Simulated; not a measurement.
# CaF6Pd, PBE with spin-orbit coupling: a self-consistent calculation at fixed positions

Program: an electronic-structure code (development build), plane waves with its own PAW datasets. The cell matches entry 1537399 of the Crystallography Open Database, at 1.002 times its volume per atom.

## Input

Lengths are in Å, energies in eV and positions fractional. Keys for the starting density, mixing and convergence are left out.

```yaml
crystal:
  lattice:
    - [2.59694374, 1.49934221, 4.86697279]
    - [-2.59694374, 1.49934221, 4.86697279]
    - [0.0, -2.99869443, 4.86697279]
  atoms:
    - { symbol: Ca, position: [0.5, 0.5, 0.5] }
    - { symbol: F, position: [0.249, 0.636, 0.905] }
    - { symbol: F, position: [0.905, 0.249, 0.636] }
    - { symbol: F, position: [0.636, 0.905, 0.249] }
    - { symbol: F, position: [0.751, 0.364, 0.095] }
    - { symbol: F, position: [0.095, 0.751, 0.364] }
    - { symbol: F, position: [0.364, 0.095, 0.751] }
    - { symbol: Pd, position: [0.0, 0.0, 0.0], spin: 1, spin_axis: [0.0, -0.52456, 0.85137] }
kpoints:
  mp_grid: { grid: [4, 4, 4], shift: [0.0, 0.0, 0.0] }
magnetization:
  noncollinear: true
  spin_orbit: true
scf:
  occupations: { method: gaussian, width: 0.0518 }
hamiltonian:
  pseudopotentials: { kind: paw_fr }
  xc: pbe
basis:
  ecutwfc: 420
```

## Result

- Free energy: -13643.5525 eV per cell, -1705.4441 eV per atom (its zero depends on the PAW datasets)
- Energy extrapolated to zero smearing: -13643.5525 eV per cell
- Valence electrons: 70
- k-points at the start of the run: 36
- Spin: spinor wavefunctions, with every site's spin moment under 0.01 μB

Electrons near each atom are the smooth valence density's integral over a sphere (radii in Å: Ca 1.40, F 0.96, Pd 1.40). The spheres may overlap, only waves up to 11 Å⁻¹ are summed, and the values aren't ionic charges.

| Atom | Electrons |
|---|---|
| Ca 1 | 8.63 |
| F 2 | 6.72 |
| F 3 | 6.72 |
| F 4 | 6.72 |
| F 5 | 6.72 |
| F 6 | 6.72 |
| F 7 | 6.72 |
| Pd 8 | 18.30 |

Long-wave Fourier components of the smooth valence density, as its integral over the cell times exp(-iG·r), in electrons:

| h k l | d, Å | Re | Im |
|---|---|---|---|
| 1 1 1 | 4.867 | 16.7 | 0.00 |
| 0 0 1 | 4.299 | 9.00 | 0.00 |
| 0 1 0 | 4.299 | 9.00 | 0.00 |
| 1 0 0 | 4.299 | 9.00 | 0.00 |
| 0 1 1 | 3.829 | 24.0 | 0.00 |
| 1 0 1 | 3.829 | 24.0 | 0.00 |
| 1 1 0 | 3.829 | 24.0 | 0.00 |
| 1 1 2 | 2.834 | 13.3 | 0.00 |
| 1 2 1 | 2.834 | 13.3 | 0.00 |
| 2 1 1 | 2.834 | 13.3 | 0.00 |
| 1 -1 0 | 2.597 | 0.70 | 0.00 |
| 0 1 -1 | 2.597 | 0.70 | 0.00 |
| 1 0 -1 | 2.597 | 0.70 | 0.00 |
| 1 2 2 | 2.449 | 4.68 | 0.00 |

This state isn't known to be the ground state.
